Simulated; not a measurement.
# TaF3, PBE: a self-consistent calculation at fixed positions

Program: an electronic-structure code (development build), plane waves with its own PAW datasets. The cell matches entry 2311073 of the Crystallography Open Database, at 1.006 times its volume per atom.

## Input

Lengths are in Å, energies in eV and positions fractional. Keys for the starting density, mixing and convergence are left out.

```yaml
crystal:
  lattice:
    - [3.908952, 0.0, 0.0]
    - [0.0, 3.908952, 0.0]
    - [0.0, 0.0, 3.908952]
  atoms:
    - { symbol: Ta, position: [0.0, 0.0, 0.0] }
    - { symbol: F, position: [0.5, 0.0, 0.0] }
    - { symbol: F, position: [0.0, 0.5, 0.0] }
    - { symbol: F, position: [0.0, 0.0, 0.5] }
kpoints:
  mp_grid: { grid: [5, 5, 5], shift: [0.0, 0.0, 0.0] }
magnetization:
  spin_polarized: false
scf:
  occupations: { method: fermi_dirac, width: 0.1486 }
  lower_state_search: "off"
hamiltonian:
  pseudopotentials: { kind: paw }
  xc: pbe
basis:
  ecutwfc: 420
```

## Result

- Free energy: -12357.9582 eV per cell, -3089.4896 eV per atom (its zero depends on the PAW datasets)
- Energy extrapolated to zero smearing: -12357.8691 eV per cell
- Valence electrons: 34
- k-points at the start of the run: 10
- Spin: not polarised

Electrons near each atom are the smooth valence density's integral over a sphere (radii in Å: Ta 1.40, F 0.96). The spheres may overlap, only waves up to 11 Å⁻¹ are summed, and the values aren't ionic charges.

| Atom | Electrons |
|---|---|
| Ta 1 | 12.20 |
| F 2 | 6.84 |
| F 3 | 6.84 |
| F 4 | 6.84 |

Long-wave Fourier components of the smooth valence density, as its integral over the cell times exp(-iG·r), in electrons:

| h k l | d, Å | Re | Im |
|---|---|---|---|
| 0 0 1 | 3.909 | 14.4 | 0.00 |
| 0 1 0 | 3.909 | 14.4 | 0.00 |
| 1 0 0 | 3.909 | 14.4 | 0.00 |
| 0 1 1 | 2.764 | 0.80 | 0.00 |
| 0 1 -1 | 2.764 | 0.80 | 0.00 |
| 1 0 1 | 2.764 | 0.80 | 0.00 |
| 1 0 -1 | 2.764 | 0.80 | 0.00 |
| 1 1 0 | 2.764 | 0.80 | 0.00 |
| 1 -1 0 | 2.764 | 0.80 | 0.00 |
| 1 1 1 | 2.257 | -8.96 | 0.00 |
| 1 1 -1 | 2.257 | -8.96 | 0.00 |
| 1 -1 1 | 2.257 | -8.96 | 0.00 |
| 1 -1 -1 | 2.257 | -8.96 | 0.00 |
| 0 0 2 | 1.954 | 15.1 | 0.00 |

This state isn't known to be the ground state.
